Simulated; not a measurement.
# Ru2La2In4, PBE: a self-consistent calculation at fixed positions

Program: an electronic-structure code (development build), plane waves with its own PAW datasets. The cell is a known structure type with other elements put in, then strained and with its atoms displaced. It was generated, and needn't be a real material.

## Input

Lengths are in Å, energies in eV and positions fractional. Keys for the starting density, mixing and convergence are left out.

```yaml
crystal:
  lattice:
    - [4.415619, 0.017123, -0.035066]
    - [2.188217, -5.106439, 0.040691]
    - [0.062206, 0.090267, -8.127711]
  atoms:
    - { symbol: Ru, position: [0.781262, 0.415458, 0.75817], spin: 2, spin_axis: [0.45407, 0.50961, -0.73083] }
    - { symbol: Ru, position: [0.198036, 0.559046, 0.246859], spin: 2, spin_axis: [0.92555, -0.06407, 0.37317] }
    - { symbol: La, position: [0.052473, 0.878215, 0.747415] }
    - { symbol: La, position: [0.934228, 0.141735, 0.251922] }
    - { symbol: In, position: [0.330236, 0.321628, 0.936924] }
    - { symbol: In, position: [0.64892, 0.709021, 0.450495] }
    - { symbol: In, position: [0.649829, 0.696332, 0.062888] }
    - { symbol: In, position: [0.360877, 0.313026, 0.5583] }
kpoints:
  mp_grid: { grid: [5, 4, 3], shift: [0.0, 0.5, 0.5] }
magnetization:
  noncollinear: true
  spin_orbit: false
scf:
  occupations: { method: fermi_dirac, width: 0.0134 }
hamiltonian:
  pseudopotentials: { kind: paw }
  xc: pbe
basis:
  ecutwfc: 420
```

## Result

- Free energy: -46651.5871 eV per cell, -5831.4484 eV per atom (its zero depends on the PAW datasets)
- Energy extrapolated to zero smearing: -46651.5850 eV per cell
- Valence electrons: 106
- k-points at the start of the run: 30
- Spin: spinor wavefunctions, with every site's spin moment under 0.01 μB

Electrons near each atom are the smooth valence density's integral over a sphere (radii in Å: Ru 1.40, La 1.40, In 1.40). The spheres may overlap, only waves up to 11 Å⁻¹ are summed, and the values aren't ionic charges.

| Atom | Electrons |
|---|---|
| Ru 1 | 15.26 |
| Ru 2 | 15.20 |
| La 3 | 8.32 |
| La 4 | 8.28 |
| In 5 | 11.66 |
| In 6 | 11.57 |
| In 7 | 11.60 |
| In 8 | 11.61 |

Long-wave Fourier components of the smooth valence density, as its integral over the cell times exp(-iG·r), in electrons:

| h k l | d, Å | Re | Im |
|---|---|---|---|
| 0 0 1 | 8.125 | 0.32 | 0.61 |
| 0 1 0 | 5.114 | -28.8 | -1.66 |
| 0 1 -1 | 4.372 | -16.4 | -0.96 |
| 0 1 1 | 4.285 | 12.5 | 0.07 |
| 1 0 0 | 4.065 | -4.22 | 0.60 |
| 0 0 2 | 4.063 | -8.47 | -0.09 |
| 1 1 0 | 4.043 | -5.70 | 1.38 |
| 1 0 1 | 3.669 | -6.13 | -1.97 |
| 1 1 1 | 3.627 | 6.67 | 2.38 |
| 1 1 -1 | 3.612 | -7.08 | -4.71 |
| 1 0 -1 | 3.602 | 9.24 | 0.71 |
| 0 1 -2 | 3.216 | 2.27 | 3.22 |
| 0 1 2 | 3.147 | 6.10 | 2.58 |
| 1 0 2 | 2.907 | -24.4 | 0.89 |

This state isn't known to be the ground state.
